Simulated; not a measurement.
# WSr2O6Co, LDA +U: a self-consistent calculation at fixed positions

Program: an electronic-structure code (development build), plane waves with its own PAW datasets. The cell is a slab in vacuum. It was generated, and needn't be a real material.

## Input

Lengths are in Å, energies in eV and positions fractional. Keys for the starting density, mixing and convergence are left out.

```yaml
crystal:
  lattice:
    - [5.767871, 0.0, 0.0]
    - [-2.884241, 4.996914, 0.0]
    - [0.0, 0.0, 15.166817]
  atoms:
    - { symbol: W, position: [0.800126, 0.245512, 0.190838], spin: 1.0 }
    - { symbol: Sr, position: [0.470012, 0.548685, 0.262518] }
    - { symbol: Sr, position: [0.110119, 0.888922, 0.119952] }
    - { symbol: O, position: [0.952379, 0.543978, 0.275618] }
    - { symbol: O, position: [0.930901, 0.018713, 0.27083] }
    - { symbol: O, position: [0.615558, 0.892047, 0.106289] }
    - { symbol: O, position: [0.634046, 0.340617, 0.116231] }
    - { symbol: O, position: [0.140038, 0.383083, 0.110325] }
    - { symbol: O, position: [0.481984, 0.041879, 0.269878] }
    - { symbol: Co, position: [0.450018, 0.544637, 0.039043], spin: 3.0 }
kpoints:
  mp_grid: { grid: [4, 4, 1], shift: [0.0, 0.0, 0.0] }
magnetization:
  spin_polarized: true
scf:
  occupations: { method: methfessel_paxton, width: 0.0225 }
hamiltonian:
  pseudopotentials: { kind: paw }
  xc: lda
  hubbard:
    projectors: all-electron-ortho-atomic
    sites:
      - { species: Co, l: d, u_eff: 3.25 }
      - { species: O, l: p, u_eff: 2.67 }
basis:
  ecutwfc: 420
```

## Result

- Free energy: -25404.9369 eV per cell, -2540.4937 eV per atom (its zero depends on the PAW datasets)
- Energy extrapolated to zero smearing: -25404.9370 eV per cell
- Valence electrons: 87
- k-points at the start of the run: 10
- Spin: collinear
- Total spin moment of the cell: about 2.5 μB

Electrons near each atom are the smooth valence density's integral over a sphere (radii in Å: W 1.40, Sr 1.40, O 0.95, Co 1.39). The spheres may overlap, only waves up to 11 Å⁻¹ are summed, and the values aren't ionic charges. The spin moments are the program's own, from other spheres that don't overlap.

| Atom | Electrons | Spin moment, μB |
|---|---|---|
| W 1 | 13.04 | 0.02 |
| Sr 2 | 7.92 | 0.00 |
| Sr 3 | 7.94 | 0.00 |
| O 4 | 5.55 | 0.01 |
| O 5 | 5.49 | -0.20 |
| O 6 | 5.60 | 0.11 |
| O 7 | 5.82 | 0.02 |
| O 8 | 5.66 | 0.08 |
| O 9 | 5.54 | -0.10 |
| Co 10 | 16.32 | 2.16 |

Long-wave Fourier components of the smooth valence density, as its integral over the cell times exp(-iG·r), in electrons:

| h k l | d, Å | Re | Im |
|---|---|---|---|
| 0 0 1 | 15.167 | 38.4 | -62.2 |
| 0 0 2 | 7.583 | -16.7 | -35.4 |
| 0 0 3 | 5.056 | -2.80 | -3.24 |
| 0 1 0 | 4.997 | -12.2 | -5.17 |
| 1 -1 0 | 4.996 | 2.50 | 11.9 |
| 1 0 0 | 4.995 | -11.7 | 6.53 |
| 0 1 1 | 4.746 | -19.0 | 2.09 |
| 0 1 -1 | 4.746 | -4.58 | -2.61 |
| 1 -1 1 | 4.745 | 12.9 | 14.7 |
| 1 -1 -1 | 4.745 | 2.82 | 3.73 |
| 1 0 1 | 4.745 | -3.04 | -0.25 |
| 1 0 -1 | 4.745 | -21.4 | -3.21 |
| 0 1 2 | 4.173 | -16.6 | 13.2 |
| 0 1 -2 | 4.173 | -5.96 | 4.47 |

This state isn't known to be the ground state.
